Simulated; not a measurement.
# BiRu, r2SCAN: a self-consistent calculation at fixed positions

Program: an electronic-structure code (development build), plane waves with its own PAW datasets. The cell is a known structure type with other elements put in, at an estimated volume. It was generated, and needn't be a real material.

## Input

Lengths are in Å, energies in eV and positions fractional. Keys for the starting density, mixing and convergence are left out.

```yaml
crystal:
  lattice:
    - [3.483141, 0.0, 0.0]
    - [0.0, 3.483141, 0.0]
    - [0.0, 0.0, 3.483141]
  atoms:
    - { symbol: Bi, position: [0.0, 0.0, 0.0] }
    - { symbol: Ru, position: [0.5, 0.5, 0.5] }
kpoints:
  mp_grid: { grid: [5, 5, 5], shift: [0.0, 0.0, 0.0] }
magnetization:
  spin_polarized: false
scf:
  occupations: { method: fermi_dirac }
  lower_state_search: "off"
hamiltonian:
  pseudopotentials: { kind: paw }
  xc: r2scan
basis:
  ecutwfc: 500
```

## Result

- Free energy: -18300.4584 eV per cell, -9150.2292 eV per atom (its zero depends on the PAW datasets)
- Energy extrapolated to zero smearing: -18300.4090 eV per cell
- Valence electrons: 31
- k-points at the start of the run: 10
- Spin: not polarised

Electrons near each atom are the smooth valence density's integral over a sphere (radii in Å: Bi 1.40, Ru 1.40). The spheres may overlap, only waves up to 11 Å⁻¹ are summed, and the values aren't ionic charges.

| Atom | Electrons |
|---|---|
| Bi 1 | 12.84 |
| Ru 2 | 14.90 |

Long-wave Fourier components of the smooth valence density, as its integral over the cell times exp(-iG·r), in electrons:

| h k l | d, Å | Re | Im |
|---|---|---|---|
| 0 0 1 | 3.483 | -1.83 | 0.00 |
| 0 1 0 | 3.483 | -1.83 | 0.00 |
| 1 0 0 | 3.483 | -1.83 | 0.00 |
| 0 1 1 | 2.463 | 14.0 | 0.00 |
| 0 1 -1 | 2.463 | 14.0 | 0.00 |
| 1 0 1 | 2.463 | 14.0 | 0.00 |
| 1 0 -1 | 2.463 | 14.0 | 0.00 |
| 1 1 0 | 2.463 | 14.0 | 0.00 |
| 1 -1 0 | 2.463 | 14.0 | 0.00 |
| 1 1 1 | 2.011 | -1.40 | 0.00 |
| 1 1 -1 | 2.011 | -1.40 | 0.00 |
| 1 -1 1 | 2.011 | -1.40 | 0.00 |
| 1 -1 -1 | 2.011 | -1.40 | 0.00 |
| 0 0 2 | 1.742 | 7.73 | 0.00 |

This state isn't known to be the ground state.
